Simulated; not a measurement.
# B2Re5Zr, r2SCAN +U with spin-orbit coupling: a self-consistent calculation at fixed positions

Program: an electronic-structure code (development build), plane waves with its own PAW datasets. The cell is a crystal's, with a point defect. It was generated, and needn't be a real material.

## Input

Lengths are in Å, energies in eV and positions fractional. Keys for the starting density, mixing and convergence are left out.

```yaml
crystal:
  lattice:
    - [2.923144, 0.071898, -0.019537]
    - [1.345727, -4.590864, -0.186627]
    - [0.049065, -0.275667, -7.201028]
  atoms:
    - { symbol: B, position: [0.739556, 0.518241, 0.716503] }
    - { symbol: B, position: [0.201661, 0.529086, 0.244283] }
    - { symbol: Re, position: [0.391988, 0.107497, 0.771021], spin: 2, spin_axis: [0.99968, 0.02459, -0.00668] }
    - { symbol: Zr, position: [0.493181, 0.888503, 0.256173] }
    - { symbol: Re, position: [0.138901, 0.722466, 0.961482], spin: 2, spin_axis: [0.99968, 0.02459, -0.00668] }
    - { symbol: Re, position: [0.778654, 0.287853, 0.460403], spin: 2, spin_axis: [0.99968, 0.02459, -0.00668] }
    - { symbol: Re, position: [0.894993, 0.286665, 0.085092], spin: 2, spin_axis: [0.99968, 0.02459, -0.00668] }
    - { symbol: Re, position: [0.189362, 0.717979, 0.56515], spin: 2, spin_axis: [0.99968, 0.02459, -0.00668] }
kpoints:
  mp_grid: { grid: [6, 4, 3], shift: [0.0, 0.5, 0.5] }
magnetization:
  noncollinear: true
  spin_orbit: true
scf:
  occupations: { method: gaussian, width: 0.0236 }
hamiltonian:
  pseudopotentials: { kind: paw_fr }
  xc: r2scan
  hubbard:
    projectors: all-electron-ortho-atomic
    sites: [{ species: Re, l: d, u_eff: 1.7 }]
basis:
  ecutwfc: 500
```

## Result

- Free energy: -58772.4050 eV per cell, -7346.5506 eV per atom (its zero depends on the PAW datasets)
- Energy extrapolated to zero smearing: -58772.4042 eV per cell
- Valence electrons: 93
- k-points at the start of the run: 72
- Spin: spinor wavefunctions, with every site's spin moment under 0.01 μB

Electrons near each atom are the smooth valence density's integral over a sphere (radii in Å: B 1.15, Re 1.40, Zr 1.40). The spheres may overlap, only waves up to 11 Å⁻¹ are summed, and the values aren't ionic charges.

| Atom | Electrons |
|---|---|
| B 1 | 3.48 |
| B 2 | 3.54 |
| Re 3 | 13.96 |
| Zr 4 | 11.06 |
| Re 5 | 14.26 |
| Re 6 | 14.20 |
| Re 7 | 14.34 |
| Re 8 | 14.51 |

Eigenvalues of the Hubbard occupation matrices (spin and orbital together):

- Re 3 5d: 0.50 0.50 0.53 0.53 0.58 0.58 0.66 0.66 0.69 0.70
- Re 5 5d: 0.51 0.51 0.53 0.53 0.57 0.57 0.66 0.66 0.70 0.70
- Re 6 5d: 0.52 0.52 0.54 0.54 0.58 0.58 0.66 0.66 0.68 0.68
- Re 7 5d: 0.50 0.50 0.55 0.55 0.59 0.59 0.66 0.66 0.70 0.70
- Re 8 5d: 0.49 0.49 0.54 0.54 0.59 0.59 0.68 0.68 0.71 0.71

Long-wave Fourier components of the smooth valence density, as its integral over the cell times exp(-iG·r), in electrons:

| h k l | d, Å | Re | Im |
|---|---|---|---|
| 0 0 1 | 7.185 | 0.16 | 1.11 |
| 0 1 0 | 4.612 | 1.80 | -0.63 |
| 0 1 1 | 4.025 | -0.89 | 3.31 |
| 0 1 -1 | 3.752 | 4.17 | -2.04 |
| 0 0 2 | 3.592 | 8.63 | -4.35 |
| 0 1 2 | 2.946 | -12.8 | 6.42 |
| 1 0 0 | 2.825 | 4.09 | -5.90 |
| 1 1 0 | 2.744 | 9.42 | -3.71 |
| 0 1 -2 | 2.734 | -11.9 | -1.31 |
| 1 0 -1 | 2.636 | -4.73 | -1.24 |
| 1 0 1 | 2.622 | 14.9 | -4.99 |
| 1 1 1 | 2.597 | -13.4 | -3.45 |
| 1 1 -1 | 2.532 | 2.33 | 2.07 |
| 0 0 3 | 2.395 | -3.62 | -1.54 |

This state isn't known to be the ground state.
